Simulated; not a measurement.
# C2SiONH5, LC-ωPBE: a self-consistent calculation at fixed positions

Program: an electronic-structure code (development build), plane waves with its own PAW datasets. The system is an isolated atom, molecule or cluster in a periodic box.

## Input

Lengths are in Å, energies in eV and positions fractional. Keys for the starting density, mixing and convergence are left out.

```yaml
crystal:
  lattice:
    - [15.320891, 0.0, 0.0]
    - [0.0, 17.415439, 0.0]
    - [0.0, 0.0, 15.014859]
  atoms:
    - { symbol: C, position: [0.478697121, 0.494696376, 0.52133523] }
    - { symbol: Si, position: [0.521458856, 0.398824463, 0.482993664] }
    - { symbol: O, position: [0.482684904, 0.516568095, 0.601308545] }
    - { symbol: C, position: [0.434849946, 0.548987889, 0.452474849] }
    - { symbol: "N", position: [0.447931996, 0.619208396, 0.453821122] }
    - { symbol: H, position: [0.609272327, 0.405836739, 0.465196094] }
    - { symbol: H, position: [0.478441566, 0.376176659, 0.398691455] }
    - { symbol: H, position: [0.506766252, 0.343735009, 0.552693099] }
    - { symbol: H, position: [0.390727673, 0.527057693, 0.39944377] }
    - { symbol: H, position: [0.418837741, 0.656264991, 0.415265556] }
kpoints:
  mp_grid: { grid: [1, 1, 1], shift: [0, 0, 0] }
magnetization:
  spin_polarized: false
scf:
  occupations: { method: fermi_dirac }
hamiltonian:
  pseudopotentials: { kind: paw }
  xc: lc_wpbe
basis:
  ecutwfc: 420
```

## Result

- Free energy: -2169.9313 eV per cell, -216.9931 eV per atom (its zero depends on the PAW datasets)
- Valence electrons: 28
- k-points at the start of the run: 1
- Spin: not polarised

Electrons near each atom are the smooth valence density's integral over a sphere (radii in Å: C 1.06, Si 1.40, O 0.95, N 1.02, H 0.66). The spheres may overlap, only waves up to 11 Å⁻¹ are summed, and the values aren't ionic charges.

| Atom | Electrons |
|---|---|
| C 1 | 4.75 |
| Si 2 | 4.31 |
| O 3 | 5.83 |
| C 4 | 4.86 |
| N 5 | 5.50 |
| H 6 | 0.79 |
| H 7 | 0.73 |
| H 8 | 0.75 |
| H 9 | 0.85 |
| H 10 | 1.04 |

Long-wave Fourier components of the smooth valence density, as its integral over the cell times exp(-iG·r), in electrons:

| h k l | d, Å | Re | Im |
|---|---|---|---|
| 0 1 0 | 17.415 | -23.9 | 1.79 |
| 1 0 0 | 15.321 | -26.2 | -4.28 |
| 0 0 1 | 15.015 | -25.1 | -0.22 |
| 1 1 0 | 11.503 | 24.9 | 2.16 |
| 1 -1 0 | 11.503 | 19.7 | 5.29 |
| 0 1 1 | 11.372 | 22.2 | -2.11 |
| 0 1 -1 | 11.372 | 20.5 | -1.06 |
| 1 0 1 | 10.724 | 22.6 | 3.60 |
| 1 0 -1 | 10.724 | 24.3 | 3.95 |
| 1 1 1 | 9.131 | -22.5 | -1.68 |
| 1 1 -1 | 9.131 | -22.3 | -2.09 |
| 1 -1 1 | 9.131 | -16.2 | -3.20 |
| 1 -1 -1 | 9.131 | -18.9 | -6.16 |
| 0 2 0 | 8.708 | 14.3 | -3.21 |

This state isn't known to be the ground state.
